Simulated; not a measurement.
# Cs2Ag2Pr2S6, a composed functional: a self-consistent calculation at fixed positions

Program: an electronic-structure code (development build), plane waves with its own PAW datasets. The cell is a known structure type with other elements put in, at an estimated volume. It was generated, and needn't be a real material.

## Input

Lengths are in Å, energies in eV and positions fractional. Keys for the starting density, mixing and convergence are left out.

```yaml
crystal:
  lattice:
    - [4.117055, 0.0, 0.0]
    - [2.058528, -7.646782, 0.0]
    - [0.0, 0.0, -10.544344]
  atoms:
    - { symbol: Cs, position: [0.7413, 0.5174, 0.75] }
    - { symbol: Cs, position: [0.2587, 0.4826, 0.25] }
    - { symbol: Ag, position: [0.45583, 0.08834, 0.75] }
    - { symbol: Ag, position: [0.54417, 0.91166, 0.25] }
    - { symbol: Pr, position: [0.0, 0.0, 0.0] }
    - { symbol: Pr, position: [0.0, 0.0, 0.5] }
    - { symbol: S, position: [0.05627, 0.88746, 0.75] }
    - { symbol: S, position: [0.94373, 0.11254, 0.25] }
    - { symbol: S, position: [0.38271, 0.23458, 0.96282] }
    - { symbol: S, position: [0.61729, 0.76542, 0.46282] }
    - { symbol: S, position: [0.61729, 0.76542, 0.03718] }
    - { symbol: S, position: [0.38271, 0.23458, 0.53718] }
kpoints:
  mp_grid: { grid: [5, 3, 2], shift: [0.0, 0.5, 0.5] }
magnetization:
  spin_polarized: false
scf:
  occupations: { method: fermi_dirac, width: 0.0429 }
  lower_state_search: "off"
hamiltonian:
  pseudopotentials: { kind: paw }
  xc: { exchange: { rpw86: 0.31, slater: 0.69 }, correlation: pbe }
basis:
  ecutwfc: 420
```

## Result

- Free energy: -44823.2758 eV per cell, -3735.2730 eV per atom (its zero depends on the PAW datasets)
- Energy extrapolated to zero smearing: -44823.1549 eV per cell
- Valence electrons: 118
- k-points at the start of the run: 8
- Spin: not polarised

Electrons near each atom are the smooth valence density's integral over a sphere (radii in Å: Cs 1.40, Ag 1.40, Pr 1.40, S 1.32). The spheres may overlap, only waves up to 11 Å⁻¹ are summed, and the values aren't ionic charges.

| Atom | Electrons |
|---|---|
| Cs 1 | 6.66 |
| Cs 2 | 6.66 |
| Ag 3 | 18.12 |
| Ag 4 | 18.12 |
| Pr 5 | 10.42 |
| Pr 6 | 10.42 |
| S 7 | 5.29 |
| S 8 | 5.29 |
| S 9 | 5.26 |
| S 10 | 5.26 |
| S 11 | 5.26 |
| S 12 | 5.26 |

Long-wave Fourier components of the smooth valence density, as its integral over the cell times exp(-iG·r), in electrons:

| h k l | d, Å | Re | Im |
|---|---|---|---|
| 0 1 0 | 7.647 | 47.8 | 0.00 |
| 0 1 1 | 6.190 | 14.6 | 0.00 |
| 0 1 -1 | 6.190 | -14.6 | 0.00 |
| 0 0 2 | 5.272 | -18.5 | 0.00 |
| 0 1 2 | 4.340 | -4.30 | 0.00 |
| 0 1 -2 | 4.340 | -4.30 | 0.00 |
| 1 0 0 | 3.975 | -17.9 | 0.00 |
| 1 1 0 | 3.975 | -17.9 | 0.00 |
| 0 2 0 | 3.823 | 23.1 | 0.00 |
| 1 0 1 | 3.720 | 3.99 | 0.00 |
| 1 0 -1 | 3.720 | -3.99 | 0.00 |
| 1 1 1 | 3.720 | -3.99 | 0.00 |
| 1 1 -1 | 3.720 | 3.99 | 0.00 |
| 0 2 1 | 3.594 | 20.8 | 0.00 |

This state isn't known to be the ground state.
